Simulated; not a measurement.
# LaN, PBEsol: a self-consistent calculation at fixed positions

Program: an electronic-structure code (development build), plane waves with its own PAW datasets. The cell matches entry 1538270 of the Crystallography Open Database, at 1.002 times its volume per atom.

## Input

Lengths are in Å, energies in eV and positions fractional. Keys for the starting density, mixing and convergence are left out.

```yaml
crystal:
  lattice:
    - [0.0, 2.63642, 2.63642]
    - [2.63642, 0.0, 2.63642]
    - [2.63642, 2.63642, 0.0]
  atoms:
    - { symbol: La, position: [0.0, 0.0, 0.0] }
    - { symbol: "N", position: [0.5, 0.5, 0.5] }
kpoints:
  mp_grid: { grid: [6, 6, 6], shift: [0.0, 0.0, 0.0] }
magnetization:
  spin_polarized: false
scf:
  occupations: { method: fermi_dirac }
  lower_state_search: "off"
hamiltonian:
  pseudopotentials: { kind: paw }
  xc: pbesol
basis:
  ecutwfc: 420
```

## Result

- Free energy: -6542.4787 eV per cell, -3271.2394 eV per atom (its zero depends on the PAW datasets)
- Energy extrapolated to zero smearing: -6542.4730 eV per cell
- Valence electrons: 16
- k-points at the start of the run: 16
- Spin: not polarised

Electrons near each atom are the smooth valence density's integral over a sphere (radii in Å: La 1.40, N 1.02). The spheres may overlap, only waves up to 11 Å⁻¹ are summed, and the values aren't ionic charges.

| Atom | Electrons |
|---|---|
| La 1 | 8.28 |
| N 2 | 4.71 |

Long-wave Fourier components of the smooth valence density, as its integral over the cell times exp(-iG·r), in electrons:

| h k l | d, Å | Re | Im |
|---|---|---|---|
| 0 0 1 | 3.044 | 0.60 | 0.00 |
| 0 1 0 | 3.044 | 0.60 | 0.00 |
| 1 0 0 | 3.044 | 0.60 | 0.00 |
| 1 1 1 | 3.044 | 0.60 | 0.00 |
| 0 1 1 | 2.636 | 6.28 | 0.00 |
| 1 0 1 | 2.636 | 6.28 | 0.00 |
| 1 1 0 | 2.636 | 6.28 | 0.00 |
| 0 1 -1 | 1.864 | 2.73 | 0.00 |
| 1 0 -1 | 1.864 | 2.73 | 0.00 |
| 1 1 2 | 1.864 | 2.73 | 0.00 |
| 1 2 1 | 1.864 | 2.73 | 0.00 |
| 1 -1 0 | 1.864 | 2.73 | 0.00 |
| 2 1 1 | 1.864 | 2.73 | 0.00 |
| 0 1 2 | 1.590 | -0.79 | 0.00 |

This state isn't known to be the ground state.
